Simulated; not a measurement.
# Ca2Ti2Si2O10, a composed functional: a self-consistent calculation at fixed positions

Program: an electronic-structure code (development build), plane waves with its own PAW datasets. The cell is a slab in vacuum. It was generated, and needn't be a real material.

## Input

Lengths are in Å, energies in eV and positions fractional. Keys for the starting density, mixing and convergence are left out.

```yaml
crystal:
  lattice:
    - [5.419719, 0.0, 0.0]
    - [0.218812, 9.877902, 0.0]
    - [0.0, 0.0, 12.986578]
  atoms:
    - { symbol: Ca, position: [0.671134, 0.459282, 0.14841] }
    - { symbol: Ca, position: [0.947837, 0.023636, 0.18621] }
    - { symbol: Ti, position: [0.488301, 0.042688, 0.024356] }
    - { symbol: Ti, position: [0.314139, 0.736908, 0.15764] }
    - { symbol: Si, position: [0.799634, 0.768018, 0.010926] }
    - { symbol: Si, position: [0.151002, 0.314297, 0.040861] }
    - { symbol: O, position: [0.29188, 0.922914, 0.101951] }
    - { symbol: O, position: [0.327983, 0.562988, 0.20554] }
    - { symbol: O, position: [0.03314, 0.701268, 0.079547] }
    - { symbol: O, position: [0.594147, 0.138773, 0.157198] }
    - { symbol: O, position: [0.589798, 0.782279, 0.24614] }
    - { symbol: O, position: [0.060754, 0.342151, 0.165484] }
    - { symbol: O, position: [0.799209, 0.927602, 0.033395] }
    - { symbol: O, position: [0.56502, 0.693585, 0.045856] }
    - { symbol: O, position: [0.139627, 0.165925, 0.033268] }
    - { symbol: O, position: [0.373943, 0.397552, 0.006897] }
kpoints:
  mp_grid: { grid: [4, 2, 1], shift: [0.0, 0.0, 0.0] }
magnetization:
  spin_polarized: false
scf:
  occupations: { method: fermi_dirac }
  lower_state_search: "off"
hamiltonian:
  pseudopotentials: { kind: paw }
  xc: { exchange: r2scan, correlation: pbe }
basis:
  ecutwfc: 500
```

## Result

- Free energy: -15622.9561 eV per cell, -976.4348 eV per atom (its zero depends on the PAW datasets)
- Energy extrapolated to zero smearing: -15622.8643 eV per cell
- Valence electrons: 112
- k-points at the start of the run: 6
- Spin: not polarised

Electrons near each atom are the smooth valence density's integral over a sphere (radii in Å: Ca 1.40, Ti 1.40, Si 1.40, O 0.95). The spheres may overlap, only waves up to 11 Å⁻¹ are summed, and the values aren't ionic charges.

| Atom | Electrons |
|---|---|
| Ca 1 | 8.34 |
| Ca 2 | 8.39 |
| Ti 3 | 10.98 |
| Ti 4 | 11.91 |
| Si 5 | 6.32 |
| Si 6 | 6.96 |
| O 7 | 5.73 |
| O 8 | 5.64 |
| O 9 | 5.84 |
| O 10 | 5.54 |
| O 11 | 5.51 |
| O 12 | 5.68 |
| O 13 | 5.88 |
| O 14 | 5.89 |
| O 15 | 5.94 |
| O 16 | 5.82 |

Long-wave Fourier components of the smooth valence density, as the integral over the cell of the density times exp(-iG·r), in electrons:

| h k l | d, Å | Re | Im |
|---|---|---|---|
| 0 0 1 | 12.987 | 75.6 | -61.9 |
| 0 1 0 | 9.878 | 9.89 | 11.4 |
| 0 1 1 | 7.862 | 20.4 | 2.43 |
| 0 1 -1 | 7.862 | -0.08 | 4.94 |
| 0 0 2 | 6.493 | 12.9 | -61.2 |
| 0 1 2 | 5.426 | 16.9 | -8.68 |
| 0 1 -2 | 5.426 | 4.18 | -1.91 |
| 1 0 0 | 5.418 | -14.7 | -8.53 |
| 1 0 1 | 5.001 | -13.6 | -0.99 |
| 1 0 -1 | 5.001 | -5.36 | -13.4 |
| 0 2 0 | 4.939 | 0.96 | -2.29 |
| 1 1 0 | 4.796 | 1.75 | -2.51 |
| 1 -1 0 | 4.707 | 3.02 | 14.7 |
| 0 2 1 | 4.616 | -0.06 | -0.84 |

This state isn't known to be the ground state.
